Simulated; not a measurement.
# FCu11, PBE: a self-consistent calculation at fixed positions

Program: an electronic-structure code (development build), plane waves with its own PAW datasets. The cell is a crystal's, with a point defect. It was generated, and needn't be a real material.

## Input

Lengths are in Å, energies in eV and positions fractional. Keys for the starting density, mixing and convergence are left out.

```yaml
crystal:
  lattice:
    - [-0.014337, -0.019581, 4.834005]
    - [4.097695, -4.101811, 2.421469]
    - [4.145639, 4.135418, -2.445894]
  atoms:
    - { symbol: F, position: [0.976456, 0.008212, 0.998616] }
    - { symbol: Cu, position: [0.533292, 0.005693, 0.532332] }
    - { symbol: Cu, position: [0.458789, 0.499399, 0.97722] }
    - { symbol: Cu, position: [0.969099, 0.011243, 0.485434] }
    - { symbol: Cu, position: [0.935691, 0.537393, 0.026256] }
    - { symbol: Cu, position: [0.493285, 0.784525, 0.758092] }
    - { symbol: Cu, position: [0.480055, 0.228335, 0.232268] }
    - { symbol: Cu, position: [0.741425, 0.766352, 0.270647] }
    - { symbol: Cu, position: [0.014726, 0.354447, 0.345889] }
    - { symbol: Cu, position: [0.359855, 0.62282, 0.336244] }
    - { symbol: Cu, position: [0.994938, 0.597957, 0.633287] }
    - { symbol: Cu, position: [0.634725, 0.3793, 0.608563] }
kpoints:
  mp_grid: { grid: [4, 3, 3], shift: [0.0, 0.0, 0.0] }
magnetization:
  spin_polarized: false
scf:
  occupations: { method: fermi_dirac }
  lower_state_search: "off"
hamiltonian:
  pseudopotentials: { kind: paw }
  xc: pbe
basis:
  ecutwfc: 420
```

## Result

- Free energy: -73679.1204 eV per cell, -6139.9267 eV per atom (its zero depends on the PAW datasets)
- Energy extrapolated to zero smearing: -73679.0734 eV per cell
- Valence electrons: 216
- k-points at the start of the run: 19
- Spin: not polarised

Electrons near each atom are the smooth valence density's integral over a sphere (radii in Å: F 0.96, Cu 1.40). The spheres may overlap, only waves up to 11 Å⁻¹ are summed, and the values aren't ionic charges.

| Atom | Electrons |
|---|---|
| F 1 | 6.54 |
| Cu 2 | 18.84 |
| Cu 3 | 18.66 |
| Cu 4 | 18.86 |
| Cu 5 | 18.94 |
| Cu 6 | 18.67 |
| Cu 7 | 18.73 |
| Cu 8 | 18.98 |
| Cu 9 | 18.72 |
| Cu 10 | 18.85 |
| Cu 11 | 18.71 |
| Cu 12 | 18.77 |

Long-wave Fourier components of the smooth valence density, as its integral over the cell times exp(-iG·r), in electrons:

| h k l | d, Å | Re | Im |
|---|---|---|---|
| 0 0 1 | 5.843 | -37.1 | -21.1 |
| 0 1 0 | 5.796 | -35.3 | 15.4 |
| 1 1 -1 | 4.181 | -15.5 | -15.3 |
| 1 0 -1 | 4.181 | 0.29 | -0.38 |
| 1 1 0 | 4.159 | -9.31 | 5.94 |
| 1 0 0 | 4.152 | -16.5 | 22.0 |
| 0 1 1 | 4.122 | -43.7 | 8.52 |
| 0 1 -1 | 4.109 | -11.6 | 3.21 |
| 1 0 -2 | 2.949 | 8.74 | 2.69 |
| 1 1 -2 | 2.947 | 9.14 | -6.42 |
| 1 2 -1 | 2.927 | -11.3 | -5.88 |
| 1 -1 -1 | 2.926 | 9.13 | 10.8 |
| 1 1 1 | 2.924 | 16.0 | 9.77 |
| 1 2 0 | 2.922 | 11.2 | -13.1 |

This state isn't known to be the ground state.
